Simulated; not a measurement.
# Cd2Cl4, a composed functional: a self-consistent calculation at fixed positions

Program: an electronic-structure code (development build), plane waves with its own PAW datasets. The cell is a known structure type with other elements put in, at an estimated volume, with no exact symmetry. It was generated, and needn't be a real material.

## Input

Lengths are in Å, energies in eV and positions fractional. Keys for the starting density, mixing and convergence are left out.

```yaml
crystal:
  lattice:
    - [6.01767809, 3.45058525, -0.01707735]
    - [-1.98219454, 3.40953837, -0.00333152]
    - [1.99550239, 1.13838132, 6.06521364]
  atoms:
    - { symbol: Cd, position: [0.980397, 0.963201, 0.016664] }
    - { symbol: Cd, position: [0.509285, 0.531311, 0.995701] }
    - { symbol: Cl, position: [0.243566, 0.511249, 0.739943] }
    - { symbol: Cl, position: [0.731873, 0.021929, 0.815588] }
    - { symbol: Cl, position: [0.230356, 0.939969, 0.255317] }
    - { symbol: Cl, position: [0.700422, 0.500821, 0.279415] }
kpoints:
  mp_grid: { grid: [2, 3, 2], shift: [0, 0, 0] }
magnetization:
  spin_polarized: false
scf:
  occupations: { method: fermi_dirac }
hamiltonian:
  pseudopotentials: { kind: paw }
  xc:
    exchange: pbe
    correlation: pbe
    exx: { coeff: 0.111, omega: 0.298 }
basis:
  ecutwfc: 420
```

## Result

The hybrid ran on the mesh above. Its free energy and density were then corrected to a 3×5×3 mesh, by adding the change that a PBE run showed between the two meshes.

- Free energy: -20837.4133 eV per cell, -3472.9022 eV per atom (its zero depends on the PAW datasets)
- Valence electrons: 68
- k-points at the start of the run: 8
- Spin: not polarised

Electrons near each atom are the smooth valence density's integral over a sphere (radii in Å: Cd 1.40, Cl 1.28). The spheres may overlap, only waves up to 11 Å⁻¹ are summed, and the values aren't ionic charges.

| Atom | Electrons |
|---|---|
| Cd 1 | 18.47 |
| Cd 2 | 18.56 |
| Cl 3 | 6.14 |
| Cl 4 | 6.27 |
| Cl 5 | 6.17 |
| Cl 6 | 6.18 |

Long-wave Fourier components of the smooth valence density, as its integral over the cell times exp(-iG·r), in electrons:

| h k l | d, Å | Re | Im |
|---|---|---|---|
| 1 0 0 | 6.493 | -1.67 | 2.88 |
| 0 0 1 | 6.071 | 36.0 | -1.86 |
| 1 0 1 | 5.505 | 0.28 | 3.36 |
| 0 1 0 | 3.944 | -0.51 | 8.07 |
| 1 0 -1 | 3.815 | -0.58 | 5.67 |
| 2 0 1 | 3.404 | 25.8 | 0.38 |
| 1 -1 0 | 3.378 | 27.3 | 0.61 |
| 1 1 0 | 3.363 | 30.7 | 2.04 |
| 0 1 -1 | 3.310 | 0.26 | 7.72 |
| 0 1 1 | 3.305 | 4.22 | 3.80 |
| 2 0 0 | 3.247 | 13.0 | -2.67 |
| 1 0 2 | 3.218 | -3.62 | -0.19 |
| 1 -1 1 | 3.215 | 12.4 | -0.12 |
| 1 1 1 | 3.197 | 12.7 | -0.41 |

This state isn't known to be the ground state.
